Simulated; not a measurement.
# CeH2, LDA +U: a self-consistent calculation at fixed positions

Program: an electronic-structure code (development build), plane waves with its own PAW datasets. The cell is disordered. It was generated, and needn't be a real material.

## Input

Lengths are in Å, energies in eV and positions fractional. Keys for the starting density, mixing and convergence are left out.

```yaml
crystal:
  lattice:
    - [3.26732, -0.430039, 0.117826]
    - [-0.407341, 3.778784, 0.193067]
    - [0.19997, 0.753282, 4.009093]
  atoms:
    - { symbol: Ce, position: [0.736749, 0.005687, 0.35616] }
    - { symbol: H, position: [0.461193, 0.451631, 0.873906] }
    - { symbol: H, position: [0.31509, 0.361687, 0.595968] }
kpoints:
  mp_grid: { grid: [6, 5, 5], shift: [0.0, 0.0, 0.5] }
magnetization:
  spin_polarized: false
scf:
  occupations: { method: fermi_dirac }
hamiltonian:
  pseudopotentials: { kind: paw }
  xc: lda
  hubbard:
    projectors: all-electron-ortho-atomic
    sites: [{ species: Ce, l: f, u_eff: 7.19 }]
basis:
  ecutwfc: 420
```

## Result

- Free energy: -6425.5642 eV per cell, -2141.8547 eV per atom (its zero depends on the PAW datasets)
- Energy extrapolated to zero smearing: -6425.4986 eV per cell
- Valence electrons: 14
- k-points at the start of the run: 76
- Spin: not polarised

Electrons near each atom are the smooth valence density's integral over a sphere (radii in Å: Ce 1.40, H 0.66). The spheres may overlap, only waves up to 11 Å⁻¹ are summed, and the values aren't ionic charges.

| Atom | Electrons |
|---|---|
| Ce 1 | 9.32 |
| H 2 | 0.55 |
| H 3 | 0.60 |

Eigenvalues of the Hubbard occupation matrices (for one spin):

- Ce 1 4f: 0.00 0.00 0.00 0.00 0.00 0.01 0.51

Long-wave Fourier components of the smooth valence density, as its integral over the cell times exp(-iG·r), in electrons:

| h k l | d, Å | Re | Im |
|---|---|---|---|
| 0 0 1 | 3.949 | -4.22 | -4.22 |
| 0 1 0 | 3.584 | 4.64 | -1.01 |
| 1 0 0 | 3.183 | -1.42 | 4.09 |
| 0 1 1 | 3.060 | -2.79 | -3.95 |
| 1 -1 0 | 2.753 | 0.80 | 3.93 |
| 1 0 1 | 2.636 | 3.11 | -2.06 |
| 0 1 -1 | 2.376 | -2.04 | 3.13 |
| 1 -1 -1 | 2.358 | -1.99 | -2.70 |
| 1 0 -1 | 2.346 | -2.49 | -1.08 |
| 1 -1 1 | 2.170 | 1.68 | -0.71 |
| 1 1 0 | 2.127 | 0.08 | 2.55 |
| 1 1 1 | 2.080 | 1.58 | -1.11 |
| 0 0 2 | 1.974 | -0.17 | 1.50 |
| 0 1 2 | 1.946 | -0.57 | 1.05 |

This state isn't known to be the ground state.
